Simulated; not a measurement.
# VO2Mn, HSE06: a self-consistent calculation at fixed positions

Program: an electronic-structure code (development build), plane waves with its own PAW datasets. The cell is a known structure type with other elements put in, at an estimated volume. It was generated, and needn't be a real material.

## Input

Lengths are in Å, energies in eV and positions fractional. Keys for the starting density, mixing and convergence are left out.

```yaml
crystal:
  lattice:
    - [1.52670223, 2.64432176, 0.0]
    - [-1.52670223, 2.64432176, 0.0]
    - [-1.52670223, 0.88143729, 5.75764787]
  atoms:
    - { symbol: V, position: [0.5, 0.0, 0.5], spin: 2.0 }
    - { symbol: O, position: [0.104, 0.792, 0.312], spin: 0.0 }
    - { symbol: O, position: [0.896, 0.208, 0.688], spin: 0.0 }
    - { symbol: Mn, position: [0.0, 0.0, 0.0], spin: 4.5 }
kpoints:
  mp_grid: { grid: [4, 4, 2], shift: [0, 0, 0] }
magnetization:
  spin_polarized: true
scf:
  occupations: { method: fermi_dirac }
  lower_state_search: full
hamiltonian:
  pseudopotentials: { kind: paw }
  xc: hse06
basis:
  ecutwfc: 420
```

## Result

The hybrid ran on the mesh above. Its free energy and density were then corrected to a 7×7×3 mesh, by adding the change that a PBE run showed between the two meshes.

- Free energy: -7946.4340 eV per cell, -1986.6085 eV per atom (its zero depends on the PAW datasets)
- Valence electrons: 40
- k-points at the start of the run: 14
- Spin: collinear
- Total spin moment of the cell: about 1.9 μB

Electrons near each atom are the smooth valence density's integral over a sphere (radii in Å: V 1.40, O 0.95, Mn 1.40). The spheres may overlap, only waves up to 11 Å⁻¹ are summed, and the values aren't ionic charges. The spin moments are the program's own, from other spheres that don't overlap.

| Atom | Electrons | Spin moment, μB |
|---|---|---|
| V 1 | 12.51 | -1.76 |
| O 2 | 5.85 | 0.02 |
| O 3 | 5.85 | 0.02 |
| Mn 4 | 15.00 | 3.36 |

Long-wave Fourier components of the smooth valence density, as its integral over the cell times exp(-iG·r), in electrons:

| h k l | d, Å | Re | Im |
|---|---|---|---|
| 0 0 1 | 5.758 | -2.16 | 0.00 |
| 0 0 2 | 2.879 | 11.9 | 0.00 |
| 0 1 1 | 2.614 | 8.48 | 0.00 |
| 1 0 0 | 2.614 | 8.47 | 0.00 |
| 1 1 0 | 2.614 | 8.47 | 0.00 |
| 0 1 0 | 2.529 | 18.5 | 0.00 |
| 1 0 -1 | 2.529 | 18.6 | 0.00 |
| 1 1 1 | 2.529 | 18.6 | 0.00 |
| 0 1 2 | 2.255 | 8.85 | 0.00 |
| 1 0 1 | 2.255 | 8.86 | 0.00 |
| 1 1 -1 | 2.255 | 8.86 | 0.00 |
| 0 1 -1 | 2.100 | -4.53 | 0.00 |
| 1 0 -2 | 2.100 | -4.66 | 0.00 |
| 1 1 2 | 2.100 | -4.66 | 0.00 |

This state isn't known to be the ground state. A hybrid can settle in a wrong state on a partly filled d or f shell, so these values are doubtful.
